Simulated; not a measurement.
# Tb3Mn3SiGa2, PBE: a self-consistent calculation at fixed positions

Program: an electronic-structure code (development build), plane waves with its own PAW datasets. The cell is strained, with displaced atoms. It was generated, and needn't be a real material.

## Input

Lengths are in Å, energies in eV and positions fractional. Keys for the starting density, mixing and convergence are left out.

```yaml
crystal:
  lattice:
    - [6.924455, -0.026115, -0.09463]
    - [-3.484844, 6.245671, 0.023405]
    - [-0.057861, -0.016881, 4.336729]
  atoms:
    - { symbol: Tb, position: [0.5364, 0.993017, 0.533486], spin: 6.0 }
    - { symbol: Tb, position: [0.383981, 0.412581, 0.526886], spin: -6.0 }
    - { symbol: Tb, position: [0.987246, 0.560045, 0.515067], spin: 6.0 }
    - { symbol: Mn, position: [0.192399, 0.976505, 0.947583], spin: -4.5 }
    - { symbol: Mn, position: [0.756171, 0.716122, 0.988245], spin: 4.5 }
    - { symbol: Mn, position: [0.015085, 0.262922, 0.940809], spin: -4.5 }
    - { symbol: Si, position: [0.005059, 0.01971, 0.465659] }
    - { symbol: Ga, position: [0.281402, 0.640657, 0.94242] }
    - { symbol: Ga, position: [0.73402, 0.366092, 0.021937] }
kpoints:
  mp_grid: { grid: [3, 3, 4], shift: [0.0, 0.0, 0.5] }
magnetization:
  spin_polarized: true
scf:
  occupations: { method: fermi_dirac }
hamiltonian:
  pseudopotentials: { kind: paw }
  xc: pbe
basis:
  ecutwfc: 420
```

## Result

- Free energy: -49730.0136 eV per cell, -5525.5571 eV per atom (its zero depends on the PAW datasets)
- Energy extrapolated to zero smearing: -49729.6365 eV per cell
- Valence electrons: 132
- k-points at the start of the run: 18
- Spin: collinear
- Total spin moment of the cell: about 3.3 μB

Electrons near each atom are the smooth valence density's integral over a sphere (radii in Å: Tb 1.40, Mn 1.40, Si 1.40, Ga 1.40). The spheres may overlap, only waves up to 11 Å⁻¹ are summed, and the values aren't ionic charges. The spin moments are the program's own, from other spheres that don't overlap.

| Atom | Electrons | Spin moment, μB |
|---|---|---|
| Tb 1 | 16.70 | 5.85 |
| Tb 2 | 16.81 | -5.86 |
| Tb 3 | 16.98 | 5.91 |
| Mn 4 | 14.19 | -3.25 |
| Mn 5 | 14.11 | 3.45 |
| Mn 6 | 14.40 | -2.90 |
| Si 7 | 3.27 | 0.02 |
| Ga 8 | 12.40 | 0.02 |
| Ga 9 | 12.36 | 0.00 |

Long-wave Fourier components of the smooth valence density, as its integral over the cell times exp(-iG·r), in electrons:

| h k l | d, Å | Re | Im |
|---|---|---|---|
| 0 1 0 | 6.232 | -15.9 | -0.17 |
| 1 -1 0 | 6.071 | -10.6 | -2.25 |
| 1 0 0 | 6.032 | 6.53 | -6.28 |
| 0 0 1 | 4.335 | 11.3 | 18.2 |
| 1 -2 0 | 3.574 | -9.93 | -3.67 |
| 0 1 -1 | 3.572 | 4.03 | 2.36 |
| 1 0 -1 | 3.567 | 10.8 | 4.09 |
| 1 -1 -1 | 3.562 | 15.1 | -1.36 |
| 1 1 0 | 3.551 | -10.6 | -6.02 |
| 0 1 1 | 3.546 | 3.09 | 4.60 |
| 1 -1 1 | 3.495 | 5.81 | -4.53 |
| 1 0 1 | 3.476 | 27.7 | 7.06 |
| 2 -1 0 | 3.461 | 5.58 | -8.13 |
| 0 2 0 | 3.116 | 14.1 | 3.77 |

This state isn't known to be the ground state. An open f shell has many self-consistent states, and a run often ends in a higher one.
